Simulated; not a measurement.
# TiCs2Cl6, r2SCAN: a self-consistent calculation at fixed positions

Program: an electronic-structure code (development build), plane waves with its own PAW datasets. The cell matches entry 1010194 of the Crystallography Open Database, at 1.040 times its volume per atom.

## Input

Lengths are in Å, energies in eV and positions fractional. Keys for the starting density, mixing and convergence are left out.

```yaml
crystal:
  lattice:
    - [0.0, 5.175978, 5.175978]
    - [5.175978, 0.0, 5.175978]
    - [5.175978, 5.175978, 0.0]
  atoms:
    - { symbol: Ti, position: [0.0, 0.0, 0.0] }
    - { symbol: Cs, position: [0.25, 0.25, 0.25] }
    - { symbol: Cs, position: [0.75, 0.75, 0.75] }
    - { symbol: Cl, position: [0.77, 0.23, 0.23] }
    - { symbol: Cl, position: [0.23, 0.77, 0.23] }
    - { symbol: Cl, position: [0.23, 0.77, 0.77] }
    - { symbol: Cl, position: [0.77, 0.23, 0.77] }
    - { symbol: Cl, position: [0.23, 0.23, 0.77] }
    - { symbol: Cl, position: [0.77, 0.77, 0.23] }
kpoints:
  mp_grid: { grid: [3, 3, 3], shift: [0.0, 0.0, 0.0] }
magnetization:
  spin_polarized: false
scf:
  occupations: { method: fermi_dirac }
  lower_state_search: "off"
hamiltonian:
  pseudopotentials: { kind: paw }
  xc: r2scan
basis:
  ecutwfc: 500
```

## Result

- Free energy: -20396.7411 eV per cell, -2266.3046 eV per atom (its zero depends on the PAW datasets)
- Energy extrapolated to zero smearing: -20396.7411 eV per cell
- Valence electrons: 72
- k-points at the start of the run: 4
- Spin: not polarised

Electrons near each atom are the smooth valence density's integral over a sphere (radii in Å: Ti 1.40, Cs 1.40, Cl 1.28). The spheres may overlap, only waves up to 11 Å⁻¹ are summed, and the values aren't ionic charges.

| Atom | Electrons |
|---|---|
| Ti 1 | 10.87 |
| Cs 2 | 6.68 |
| Cs 3 | 6.68 |
| Cl 4 | 6.23 |
| Cl 5 | 6.23 |
| Cl 6 | 6.23 |
| Cl 7 | 6.23 |
| Cl 8 | 6.23 |
| Cl 9 | 6.23 |

Long-wave Fourier components of the smooth valence density, as its integral over the cell times exp(-iG·r), in electrons:

| h k l | d, Å | Re | Im |
|---|---|---|---|
| 0 0 1 | 5.977 | 14.5 | 0.00 |
| 0 1 0 | 5.977 | 14.5 | 0.00 |
| 1 0 0 | 5.977 | 14.5 | 0.00 |
| 1 1 1 | 5.977 | 14.5 | 0.00 |
| 0 1 1 | 5.176 | 9.31 | 0.00 |
| 1 0 1 | 5.176 | 9.31 | 0.00 |
| 1 1 0 | 5.176 | 9.31 | 0.00 |
| 0 1 -1 | 3.660 | 8.08 | 0.00 |
| 1 0 -1 | 3.660 | 8.08 | 0.00 |
| 1 1 2 | 3.660 | 8.08 | 0.00 |
| 1 -1 0 | 3.660 | 8.08 | 0.00 |
| 1 2 1 | 3.660 | 8.08 | 0.00 |
| 2 1 1 | 3.660 | 8.08 | 0.00 |
| 0 1 2 | 3.121 | 6.37 | 0.00 |

This state isn't known to be the ground state.
